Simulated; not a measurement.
# SeHo, a composed functional: a self-consistent calculation at fixed positions

Program: an electronic-structure code (development build), plane waves with its own PAW datasets. The cell is a known structure type with other elements put in, at an estimated volume. It was generated, and needn't be a real material.

## Input

Lengths are in Å, energies in eV and positions fractional. Keys for the starting density, mixing and convergence are left out.

```yaml
crystal:
  lattice:
    - [0.0, 2.919125, 2.919125]
    - [2.919125, 0.0, 2.919125]
    - [2.919125, 2.919125, 0.0]
  atoms:
    - { symbol: Se, position: [0.5, 0.5, 0.5] }
    - { symbol: Ho, position: [0.0, 0.0, 0.0] }
kpoints:
  mp_grid: { grid: [5, 5, 5], shift: [0.0, 0.0, 0.0] }
magnetization:
  spin_polarized: false
scf:
  occupations: { method: methfessel_paxton, width: 0.0528 }
  lower_state_search: "off"
hamiltonian:
  pseudopotentials: { kind: paw }
  xc: { exchange: { b88: 0.44, slater: 0.56 }, correlation: vwn5 }
basis:
  ecutwfc: 420
```

## Result

- Free energy: -16689.8960 eV per cell, -8344.9480 eV per atom (its zero depends on the PAW datasets)
- Energy extrapolated to zero smearing: -16689.8944 eV per cell
- Valence electrons: 37
- k-points at the start of the run: 10
- Spin: not polarised

Electrons near each atom are the smooth valence density's integral over a sphere (radii in Å: Se 1.40, Ho 1.40). The spheres may overlap, only waves up to 11 Å⁻¹ are summed, and the values aren't ionic charges.

| Atom | Electrons |
|---|---|
| Se 1 | 15.24 |
| Ho 2 | 19.03 |

Long-wave Fourier components of the smooth valence density, as its integral over the cell times exp(-iG·r), in electrons:

| h k l | d, Å | Re | Im |
|---|---|---|---|
| 0 0 1 | 3.371 | 2.90 | 0.00 |
| 0 1 0 | 3.371 | 2.90 | 0.00 |
| 1 0 0 | 3.371 | 2.90 | 0.00 |
| 1 1 1 | 3.371 | 2.90 | 0.00 |
| 0 1 1 | 2.919 | 24.2 | 0.00 |
| 1 0 1 | 2.919 | 24.2 | 0.00 |
| 1 1 0 | 2.919 | 24.2 | 0.00 |
| 1 2 1 | 2.064 | 17.8 | 0.00 |
| 2 1 1 | 2.064 | 17.8 | 0.00 |
| 0 1 -1 | 2.064 | 17.8 | 0.00 |
| 1 0 -1 | 2.064 | 17.8 | 0.00 |
| 1 1 2 | 2.064 | 17.8 | 0.00 |
| 1 -1 0 | 2.064 | 17.8 | 0.00 |
| 1 1 -1 | 1.760 | 1.25 | 0.00 |

This state isn't known to be the ground state.
